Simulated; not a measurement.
# Ti2Ni2O6, PBE +U: a self-consistent calculation at fixed positions

Program: an electronic-structure code (development build), plane waves with its own PAW datasets. The cell is a known structure type with other elements put in, at an estimated volume. It was generated, and needn't be a real material.

## Input

Lengths are in Å, energies in eV and positions fractional. Keys for the starting density, mixing and convergence are left out.

```yaml
crystal:
  lattice:
    - [-3.43517277, 2.44713304, 2.45580201]
    - [0.0, -2.44713304, 2.45580201]
    - [-3.43517277, -2.44713304, -2.45580201]
  atoms:
    - { symbol: Ti, position: [0.0, 0.0, 0.0], spin: -1.0 }
    - { symbol: Ti, position: [0.5, 0.0, 0.5], spin: -1.0 }
    - { symbol: Ni, position: [0.0085, 0.517, 0.4915], spin: 2.0 }
    - { symbol: Ni, position: [0.5085, 0.517, 0.9915], spin: 2.0 }
    - { symbol: O, position: [0.2445, 0.489, 0.7555] }
    - { symbol: O, position: [0.7445, 0.489, 0.2555] }
    - { symbol: O, position: [0.002265, 0.99233, 0.497735] }
    - { symbol: O, position: [0.502265, 0.99233, 0.997735] }
    - { symbol: O, position: [0.246165, 0.50453, 0.253835] }
    - { symbol: O, position: [0.746165, 0.50453, 0.753835] }
kpoints:
  mp_grid: { grid: [4, 5, 4], shift: [0.5, 0.0, 0.5] }
magnetization:
  spin_polarized: true
scf:
  occupations: { method: cold, width: 0.1269 }
hamiltonian:
  pseudopotentials: { kind: paw }
  xc: pbe
  hubbard:
    projectors: all-electron-ortho-atomic
    sites:
      - { species: Ni, l: d, u_eff: 3.89 }
      - { species: Ti, l: d, u_eff: 4.53 }
basis:
  ecutwfc: 420
```

## Result

- Free energy: -20066.3823 eV per cell, -2006.6382 eV per atom (its zero depends on the PAW datasets)
- Energy extrapolated to zero smearing: -20066.3818 eV per cell
- Valence electrons: 96
- k-points at the start of the run: 26
- Spin: collinear
- Total spin moment of the cell: about -0.8 μB

Electrons near each atom are the smooth valence density's integral over a sphere (radii in Å: Ti 1.40, Ni 1.38, O 0.95). The spheres may overlap, only waves up to 11 Å⁻¹ are summed, and the values aren't ionic charges. The spin moments are the program's own, from other spheres that don't overlap.

| Atom | Electrons | Spin moment, μB |
|---|---|---|
| Ti 1 | 10.44 | -0.99 |
| Ti 2 | 10.44 | -0.99 |
| Ni 3 | 21.44 | 0.63 |
| Ni 4 | 21.44 | 0.63 |
| O 5 | 5.92 | 0.02 |
| O 6 | 5.92 | 0.02 |
| O 7 | 5.92 | 0.03 |
| O 8 | 5.92 | 0.03 |
| O 9 | 5.93 | 0.02 |
| O 10 | 5.93 | 0.02 |

Long-wave Fourier components of the smooth valence density, as the integral over the cell of the density times exp(-iG·r), in electrons:

| h k l | d, Å | Re | Im |
|---|---|---|---|
| 0 1 0 | 3.467 | -22.2 | 3.10 |
| 1 0 -1 | 3.467 | -22.3 | 3.10 |
| 1 0 1 | 3.435 | -22.5 | 0.00 |
| 1 1 -1 | 2.456 | 27.9 | -4.37 |
| 1 -1 -1 | 2.447 | 28.6 | 0.00 |
| 0 0 2 | 2.440 | 28.0 | 3.71 |
| 1 1 1 | 2.440 | 28.2 | -3.71 |
| 1 -1 1 | 2.440 | 28.2 | 3.71 |
| 2 0 0 | 2.440 | 28.0 | -3.71 |
| 0 1 -2 | 1.998 | 7.41 | 5.55 |
| 2 1 0 | 1.998 | 7.41 | 5.55 |
| 0 1 2 | 1.993 | 6.92 | 0.00 |
| 2 -1 0 | 1.993 | 6.92 | 0.00 |
| 0 2 0 | 1.733 | 40.7 | -3.03 |

This state isn't known to be the ground state.
